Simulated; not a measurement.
# F4TlIn2, PBE with spin-orbit coupling: a self-consistent calculation at fixed positions

Program: an electronic-structure code (development build), plane waves with its own PAW datasets. The cell is a known structure type with other elements put in, then strained and with its atoms displaced. It was generated, and needn't be a real material.

## Input

Lengths are in Å, energies in eV and positions fractional. Keys for the starting density, mixing and convergence are left out.

```yaml
crystal:
  lattice:
    - [-0.001664, 5.151174, 0.001066]
    - [5.150109, -0.001664, -0.00061]
    - [2.574847, 2.573665, -5.268761]
  atoms:
    - { symbol: F, position: [0.329829, 0.408898, 0.756885] }
    - { symbol: F, position: [0.57478, 0.070609, 0.319904] }
    - { symbol: F, position: [0.903182, 0.89181, 0.731806] }
    - { symbol: F, position: [0.131528, 0.618492, 0.246805] }
    - { symbol: Tl, position: [0.974225, 0.991059, 0.999522] }
    - { symbol: In, position: [0.752869, 0.303478, 0.475141] }
    - { symbol: In, position: [0.483316, 0.526486, 0.997446] }
kpoints:
  mp_grid: { grid: [4, 4, 4], shift: [0.0, 0.0, 0.0] }
magnetization:
  noncollinear: true
  spin_orbit: true
scf:
  occupations: { method: fermi_dirac }
hamiltonian:
  pseudopotentials: { kind: paw_fr }
  xc: pbe
basis:
  ecutwfc: 420
```

## Result

- Free energy: -25911.7288 eV per cell, -3701.6755 eV per atom (its zero depends on the PAW datasets)
- Energy extrapolated to zero smearing: -25911.6869 eV per cell
- Valence electrons: 67
- k-points at the start of the run: 36
- Spin: spinor wavefunctions, with every site's spin moment under 0.01 μB

Electrons near each atom are the smooth valence density's integral over a sphere (radii in Å: F 0.96, Tl 1.40, In 1.40). The spheres may overlap, only waves up to 11 Å⁻¹ are summed, and the values aren't ionic charges.

| Atom | Electrons |
|---|---|
| F 1 | 6.66 |
| F 2 | 6.65 |
| F 3 | 6.69 |
| F 4 | 6.74 |
| Tl 5 | 11.33 |
| In 6 | 11.34 |
| In 7 | 11.37 |

Long-wave Fourier components of the smooth valence density, as its integral over the cell times exp(-iG·r), in electrons:

| h k l | d, Å | Re | Im |
|---|---|---|---|
| 0 0 1 | 5.269 | 7.19 | -0.83 |
| 1 0 0 | 4.629 | 0.57 | 6.69 |
| 0 1 1 | 4.628 | -0.46 | 11.3 |
| 1 0 1 | 4.627 | 2.77 | -8.26 |
| 0 1 0 | 4.627 | -2.70 | -4.99 |
| 1 -1 0 | 3.643 | 7.62 | 3.45 |
| 1 1 1 | 3.641 | 8.11 | 5.33 |
| 1 -1 -1 | 2.997 | 25.1 | -16.7 |
| 1 -1 1 | 2.996 | 21.0 | 27.0 |
| 1 1 0 | 2.995 | 19.2 | 19.0 |
| 1 1 2 | 2.995 | 20.4 | -20.9 |
| 1 0 -1 | 2.903 | -0.36 | -10.9 |
| 0 1 2 | 2.902 | 3.49 | -5.90 |
| 0 1 -1 | 2.902 | -1.04 | 9.46 |

This state isn't known to be the ground state.
